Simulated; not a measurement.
# Cs4Si2Sb4, a composed functional: a self-consistent calculation at fixed positions

Program: an electronic-structure code (development build), plane waves with its own PAW datasets. The cell is a known structure type with other elements put in, then strained and with its atoms displaced. It was generated, and needn't be a real material.

## Input

Lengths are in Å, energies in eV and positions fractional. Keys for the starting density, mixing and convergence are left out.

```yaml
crystal:
  lattice:
    - [0.008407, 0.01582, 6.491833]
    - [7.383807, -3.836459, 3.246033]
    - [7.387579, 3.859663, -3.227144]
  atoms:
    - { symbol: Cs, position: [0.360899, 0.993266, 0.689829] }
    - { symbol: Cs, position: [0.660803, 0.979997, 0.307626] }
    - { symbol: Cs, position: [0.167887, 0.655204, 0.012409] }
    - { symbol: Cs, position: [0.830094, 0.302494, 0.97805] }
    - { symbol: Si, position: [0.291603, 0.494541, 0.518489] }
    - { symbol: Si, position: [0.740823, 0.505136, 0.51132] }
    - { symbol: Sb, position: [0.321538, 0.75161, 0.426788] }
    - { symbol: Sb, position: [0.628925, 0.24522, 0.566437] }
    - { symbol: Sb, position: [0.174705, 0.414721, 0.75528] }
    - { symbol: Sb, position: [0.846053, 0.5727, 0.228512] }
kpoints:
  mp_grid: { grid: [4, 3, 3], shift: [0.5, 0.5, 0.0] }
magnetization:
  spin_polarized: false
scf:
  occupations: { method: fermi_dirac, width: 0.1203 }
  lower_state_search: "off"
hamiltonian:
  pseudopotentials: { kind: paw }
  xc:
    exchange: { pbe: { weight: 1.0, kappa: 0.518, mu: 0.136 } }
    correlation: pbe
basis:
  ecutwfc: 420
```

## Result

- Free energy: -49202.3614 eV per cell, -4920.2361 eV per atom (its zero depends on the PAW datasets)
- Energy extrapolated to zero smearing: -49202.3400 eV per cell
- Valence electrons: 104
- k-points at the start of the run: 18
- Spin: not polarised

Electrons near each atom are the smooth valence density's integral over a sphere (radii in Å: Cs 1.40, Si 1.40, Sb 1.40). The spheres may overlap, only waves up to 11 Å⁻¹ are summed, and the values aren't ionic charges.

| Atom | Electrons |
|---|---|
| Cs 1 | 6.69 |
| Cs 2 | 6.69 |
| Cs 3 | 6.69 |
| Cs 4 | 6.70 |
| Si 5 | 3.95 |
| Si 6 | 3.46 |
| Sb 7 | 13.51 |
| Sb 8 | 13.42 |
| Sb 9 | 13.36 |
| Sb 10 | 13.15 |

Long-wave Fourier components of the smooth valence density, as its integral over the cell times exp(-iG·r), in electrons:

| h k l | d, Å | Re | Im |
|---|---|---|---|
| 0 1 1 | 7.386 | 18.8 | -0.43 |
| 0 0 1 | 6.845 | -19.3 | 0.54 |
| 0 1 0 | 6.827 | -21.5 | -0.59 |
| 1 1 0 | 5.949 | -1.70 | 4.82 |
| 1 0 -1 | 5.938 | 2.53 | 5.81 |
| 1 0 0 | 4.978 | -3.15 | -2.37 |
| 1 1 -1 | 4.955 | -2.04 | -1.94 |
| 0 1 2 | 4.156 | -9.37 | 1.68 |
| 0 2 1 | 4.144 | -9.69 | -3.41 |
| 1 1 1 | 4.136 | -19.8 | -2.98 |
| 1 -1 -1 | 4.120 | 17.8 | 0.43 |
| 1 0 -2 | 4.115 | -21.0 | -1.31 |
| 1 2 0 | 4.114 | 19.6 | -0.54 |
| 1 2 1 | 3.928 | -1.14 | -2.45 |

This state isn't known to be the ground state.
